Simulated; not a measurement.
# O4La, PBE: a self-consistent calculation at fixed positions

Program: an electronic-structure code (development build), plane waves with its own PAW datasets. The cell is a known structure type with other elements put in, then strained and with its atoms displaced. It was generated, and needn't be a real material.

## Input

Lengths are in Å, energies in eV and positions fractional. Keys for the starting density, mixing and convergence are left out.

```yaml
crystal:
  lattice:
    - [3.781592, -0.000485, -0.002396]
    - [-0.000485, 3.785239, -0.000667]
    - [-0.002396, -0.000667, 3.784237]
  atoms:
    - { symbol: O, position: [0.47696, 0.489088, 0.974907] }
    - { symbol: O, position: [0.977961, 0.49831, 0.517641] }
    - { symbol: O, position: [0.497466, 0.979836, 0.463352] }
    - { symbol: La, position: [0.021675, 0.994048, 0.002433] }
    - { symbol: O, position: [0.448995, 0.45358, 0.514961] }
kpoints:
  mp_grid: { grid: [5, 5, 5], shift: [0.5, 0.0, 0.0] }
magnetization:
  spin_polarized: false
scf:
  occupations: { method: gaussian, width: 0.0129 }
  lower_state_search: "off"
hamiltonian:
  pseudopotentials: { kind: paw }
  xc: pbe
basis:
  ecutwfc: 420
```

## Result

- Free energy: -8514.7512 eV per cell, -1702.9502 eV per atom (its zero depends on the PAW datasets)
- Energy extrapolated to zero smearing: -8514.7509 eV per cell
- Valence electrons: 35
- k-points at the start of the run: 63
- Spin: not polarised

Electrons near each atom are the smooth valence density's integral over a sphere (radii in Å: O 0.95, La 1.40). The spheres may overlap, only waves up to 11 Å⁻¹ are summed, and the values aren't ionic charges.

| Atom | Electrons |
|---|---|
| O 1 | 5.50 |
| O 2 | 5.49 |
| O 3 | 5.49 |
| La 4 | 8.15 |
| O 5 | 5.30 |

Long-wave Fourier components of the smooth valence density, as its integral over the cell times exp(-iG·r), in electrons:

| h k l | d, Å | Re | Im |
|---|---|---|---|
| 0 1 0 | 3.785 | -3.90 | -0.89 |
| 0 0 1 | 3.784 | -3.97 | 0.52 |
| 1 0 0 | 3.782 | -3.87 | -2.33 |
| 0 1 -1 | 2.677 | 2.69 | 2.86 |
| 1 0 -1 | 2.677 | 2.66 | -0.71 |
| 0 1 1 | 2.676 | 3.21 | -1.91 |
| 1 -1 0 | 2.676 | 2.91 | -0.22 |
| 1 1 0 | 2.675 | 2.23 | 1.52 |
| 1 0 1 | 2.673 | 2.88 | 0.04 |
| 1 1 -1 | 2.186 | 9.34 | -1.44 |
| 1 -1 -1 | 2.185 | 8.48 | -1.27 |
| 1 -1 1 | 2.184 | 8.61 | 1.06 |
| 1 1 1 | 2.183 | 8.69 | 0.75 |
| 0 2 0 | 1.893 | 11.4 | 2.69 |

This state isn't known to be the ground state.
